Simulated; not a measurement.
# S16Au4P4N, r2SCAN: a self-consistent calculation at fixed positions

Program: an electronic-structure code (development build), plane waves with its own PAW datasets. The cell is a crystal's, with a point defect. It was generated, and needn't be a real material. It carries a charge of -2 e.

## Input

Lengths are in Å, energies in eV and positions fractional. Keys for the starting density, mixing and convergence are left out.

```yaml
crystal:
  lattice:
    - [12.283221, -0.033782, 0.036682]
    - [1.329041, 7.001049, -0.001044]
    - [0.373409, 1.648943, 8.119878]
  atoms:
    - { symbol: S, position: [0.225588, 0.251619, 0.365801] }
    - { symbol: S, position: [0.721176, 0.248384, 0.365047] }
    - { symbol: S, position: [0.288217, 0.752717, 0.629724] }
    - { symbol: S, position: [0.795597, 0.746648, 0.633259] }
    - { symbol: S, position: [0.025628, 0.013553, 0.678961] }
    - { symbol: S, position: [0.515618, 0.026848, 0.713552] }
    - { symbol: S, position: [0.487361, 0.979234, 0.273681] }
    - { symbol: S, position: [0.972785, 0.984936, 0.2839] }
    - { symbol: S, position: [0.082413, 0.539953, 0.665193] }
    - { symbol: S, position: [0.575108, 0.547632, 0.667224] }
    - { symbol: S, position: [0.396539, 0.465393, 0.340467] }
    - { symbol: S, position: [0.934067, 0.463806, 0.338578] }
    - { symbol: Au, position: [0.010554, 0.977399, 0.001207] }
    - { symbol: Au, position: [0.509697, 0.979475, 0.025993] }
    - { symbol: Au, position: [0.251516, 0.489489, 0.505162] }
    - { symbol: Au, position: [0.740685, 0.466866, 0.490457] }
    - { symbol: S, position: [0.340537, 0.319777, 0.992031] }
    - { symbol: S, position: [0.866714, 0.263962, 0.002555] }
    - { symbol: S, position: [0.154866, 0.684188, 0.041321] }
    - { symbol: S, position: [0.650129, 0.716088, 0.993786] }
    - { symbol: P, position: [0.376615, 0.261156, 0.234534] }
    - { symbol: P, position: [0.856739, 0.278748, 0.249314] }
    - { symbol: P, position: [0.148595, 0.73236, 0.765009] }
    - { symbol: P, position: [0.653966, 0.729558, 0.745489] }
    - { symbol: "N", position: [0.691813, 0.160532, 0.781691] }
kpoints:
  mp_grid: { grid: [2, 3, 3], shift: [0.5, 0.5, 0.5] }
magnetization:
  spin_polarized: false
scf:
  occupations: { method: gaussian, width: 0.0271 }
  lower_state_search: "off"
hamiltonian:
  pseudopotentials: { kind: paw }
  xc: r2scan
total_charge: -2
basis:
  ecutwfc: 500
```

## Result

- Free energy: -70552.2653 eV per cell, -2822.0906 eV per atom (its zero depends on the PAW datasets)
- Energy extrapolated to zero smearing: -70552.2604 eV per cell
- Valence electrons: 199
- k-points at the start of the run: 9
- Spin: not polarised

Electrons near each atom are the smooth valence density's integral over a sphere (radii in Å: S 1.32, Au 1.40, P 1.39, N 1.02). The spheres may overlap, only waves up to 11 Å⁻¹ are summed, and the values aren't ionic charges.

| Atom | Electrons |
|---|---|
| S 1 | 5.46 |
| S 2 | 5.93 |
| S 3 | 5.48 |
| S 4 | 5.46 |
| S 5 | 5.18 |
| S 6 | 5.10 |
| S 7 | 5.73 |
| S 8 | 5.30 |
| S 9 | 5.46 |
| S 10 | 5.48 |
| S 11 | 5.82 |
| S 12 | 5.39 |
| Au 13 | 17.87 |
| Au 14 | 18.17 |
| Au 15 | 18.14 |
| Au 16 | 18.07 |
| S 17 | 5.39 |
| S 18 | 5.40 |
| S 19 | 5.24 |
| S 20 | 5.51 |
| P 21 | 5.67 |
| P 22 | 5.63 |
| P 23 | 5.17 |
| P 24 | 5.55 |
| N 25 | 4.15 |

Long-wave Fourier components of the smooth valence density, as the integral over the cell of the density times exp(-iG·r), in electrons:

| h k l | d, Å | Re | Im |
|---|---|---|---|
| 1 0 0 | 12.073 | -2.14 | 3.05 |
| 0 0 1 | 8.120 | -8.02 | -0.18 |
| 0 1 0 | 6.865 | -4.44 | -3.68 |
| 1 0 1 | 6.770 | -3.54 | 0.39 |
| 1 0 -1 | 6.706 | 3.11 | 0.89 |
| 1 1 0 | 6.485 | 5.43 | 6.99 |
| 2 0 0 | 6.037 | -1.44 | -6.76 |
| 0 1 1 | 5.846 | 39.0 | 7.52 |
| 1 1 1 | 5.624 | -6.90 | 5.63 |
| 1 -1 0 | 5.558 | -5.63 | 4.11 |
| 2 1 0 | 4.996 | 92.1 | 6.13 |
| 1 -1 -1 | 4.961 | 0.65 | 1.33 |
| 2 0 1 | 4.869 | 82.5 | -9.15 |
| 2 0 -1 | 4.821 | 32.1 | 2.00 |

This state isn't known to be the ground state.
